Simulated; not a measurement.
# AuSiTb, a composed functional: a self-consistent calculation at fixed positions

Program: an electronic-structure code (development build), plane waves with its own PAW datasets. The cell is a known structure type with other elements put in, then strained and with its atoms displaced. It was generated, and needn't be a real material.

## Input

Lengths are in Å, energies in eV and positions fractional. Keys for the starting density, mixing and convergence are left out.

```yaml
crystal:
  lattice:
    - [-0.012524, 3.206215, 3.218632]
    - [3.205555, -0.031945, 3.238053]
    - [3.191621, 3.211702, -0.018011]
  atoms:
    - { symbol: Au, position: [0.258899, 0.233241, 0.271088] }
    - { symbol: Si, position: [0.04316, 0.021606, 0.9767] }
    - { symbol: Tb, position: [0.528928, 0.448663, 0.519991] }
kpoints:
  mp_grid: { grid: [5, 5, 5], shift: [0.0, 0.5, 0.5] }
magnetization:
  spin_polarized: false
scf:
  occupations: { method: fermi_dirac, width: 0.0924 }
hamiltonian:
  pseudopotentials: { kind: paw }
  xc: { exchange: r2scan, correlation: pbesol }
basis:
  ecutwfc: 500
```

## Result

- Free energy: -23783.2335 eV per cell, -7927.7445 eV per atom (its zero depends on the PAW datasets)
- Energy extrapolated to zero smearing: -23783.2048 eV per cell
- Valence electrons: 42
- k-points at the start of the run: 63
- Spin: not polarised

Electrons near each atom are the smooth valence density's integral over a sphere (radii in Å: Au 1.40, Si 1.40, Tb 1.40). The spheres may overlap, only waves up to 11 Å⁻¹ are summed, and the values aren't ionic charges.

| Atom | Electrons |
|---|---|
| Au 1 | 18.12 |
| Si 2 | 3.22 |
| Tb 3 | 16.88 |

Long-wave Fourier components of the smooth valence density, as its integral over the cell times exp(-iG·r), in electrons:

| h k l | d, Å | Re | Im |
|---|---|---|---|
| 0 1 0 | 3.746 | -9.50 | -18.3 |
| 0 0 1 | 3.724 | -13.3 | -11.7 |
| 1 0 0 | 3.716 | -12.2 | -11.8 |
| 1 1 1 | 3.697 | -10.4 | 13.0 |
| 1 1 0 | 3.237 | 0.81 | 0.57 |
| 1 0 1 | 3.225 | 0.67 | -1.51 |
| 0 1 1 | 3.205 | 0.79 | 2.73 |
| 0 1 -1 | 2.298 | 16.8 | 5.90 |
| 1 -1 0 | 2.283 | 16.6 | -5.74 |
| 1 2 1 | 2.278 | 17.2 | 3.07 |
| 1 0 -1 | 2.277 | 17.7 | 0.08 |
| 2 1 1 | 2.272 | 17.4 | -2.76 |
| 1 1 2 | 2.264 | 17.3 | -2.84 |
| 1 2 0 | 1.958 | -7.78 | 3.28 |

This state isn't known to be the ground state.
